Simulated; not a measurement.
# Te2Cu3O6Br2, PBE +U: a self-consistent calculation at fixed positions

Program: an electronic-structure code (development build), plane waves with its own PAW datasets. The cell matches entry 1535050 of the Crystallography Open Database, at 1.000 times its volume per atom.

## Input

Lengths are in Å, energies in eV and positions fractional. Keys for the starting density, mixing and convergence are left out.

```yaml
crystal:
  lattice:
    - [-8.19957935, 0.0, 0.0]
    - [-1.39248555, -3.13892725, 4.44616613]
    - [-1.39248555, 3.13892725, 4.44616613]
  symmetry: { detect: false, time_reversal: true }
  atoms:
    - { symbol: Te, position: [0.76057, 0.66206, 0.66206] }
    - { symbol: Te, position: [0.23943, 0.33794, 0.33794] }
    - { symbol: Cu, position: [0.64117, 0.08294, 0.08294], spin: 1.0 }
    - { symbol: Cu, position: [0.35883, 0.91706, 0.91706], spin: 1.0 }
    - { symbol: O, position: [0.6325, 0.3858, 0.779] }
    - { symbol: O, position: [0.3675, 0.221, 0.6142] }
    - { symbol: O, position: [0.3675, 0.6142, 0.221] }
    - { symbol: O, position: [0.6325, 0.779, 0.3858] }
    - { symbol: Cu, position: [0.5, 0.5, 0.5], spin: 1.0 }
    - { symbol: O, position: [0.3717, 0.1405, 0.1405] }
    - { symbol: O, position: [0.6283, 0.8595, 0.8595] }
    - { symbol: Br, position: [0.86042, 0.21243, 0.21243] }
    - { symbol: Br, position: [0.13958, 0.78757, 0.78757] }
kpoints:
  mp_grid: { grid: [3, 4, 4], shift: [0.0, 0.0, 0.0] }
magnetization:
  spin_polarized: true
scf:
  occupations: { method: fermi_dirac, width: 0.0225 }
  lower_state_search: standard
hamiltonian:
  pseudopotentials: { kind: paw }
  xc: pbe
  hubbard:
    projectors: all-electron-ortho-atomic
    sites: [{ species: Cu, l: d, u: 2.0, j: 0.45 }]
basis:
  ecutwfc: 420
```

## Result

- Free energy: -42799.4412 eV per cell, -3292.2647 eV per atom (its zero depends on the PAW datasets)
- Energy extrapolated to zero smearing: -42799.4412 eV per cell
- Valence electrons: 139
- k-points at the start of the run: 26
- Spin: collinear
- Total spin moment of the cell: about 1.0 μB

Electrons near each atom are the smooth valence density's integral over a sphere (radii in Å: Te 1.40, Cu 1.40, O 0.95, Br 1.40). The spheres may overlap, only waves up to 11 Å⁻¹ are summed, and the values aren't ionic charges. The spin moments are the program's own, from other spheres that don't overlap.

| Atom | Electrons | Spin moment, μB |
|---|---|---|
| Te 1 | 14.72 | 0.00 |
| Te 2 | 14.72 | 0.00 |
| Cu 3 | 18.85 | 0.55 |
| Cu 4 | 18.85 | 0.55 |
| O 5 | 5.75 | 0.02 |
| O 6 | 5.75 | 0.02 |
| O 7 | 5.75 | 0.02 |
| O 8 | 5.75 | 0.02 |
| Cu 9 | 18.96 | -0.50 |
| O 10 | 5.75 | 0.05 |
| O 11 | 5.75 | 0.05 |
| Br 12 | 6.08 | 0.06 |
| Br 13 | 6.08 | 0.06 |

Long-wave Fourier components of the smooth valence density, as its integral over the cell times exp(-iG·r), in electrons:

| h k l | d, Å | Re | Im |
|---|---|---|---|
| 1 0 0 | 7.825 | -54.6 | 0.00 |
| 0 0 1 | 5.129 | 2.37 | 0.00 |
| 0 1 0 | 5.129 | 2.37 | 0.00 |
| 1 0 1 | 4.675 | -10.6 | 0.00 |
| 1 1 0 | 4.675 | -10.6 | 0.00 |
| 1 1 1 | 4.484 | 13.6 | 0.00 |
| 0 1 1 | 4.446 | 22.7 | 0.00 |
| 1 0 -1 | 3.986 | 6.90 | 0.00 |
| 1 -1 0 | 3.986 | 6.90 | 0.00 |
| 2 0 0 | 3.912 | -16.4 | 0.00 |
| 2 1 1 | 3.502 | -5.46 | 0.00 |
| 1 -1 -1 | 3.448 | -81.2 | 0.00 |
| 2 0 1 | 3.407 | -9.96 | 0.00 |
| 2 1 0 | 3.407 | -9.96 | 0.00 |

This state isn't known to be the ground state.
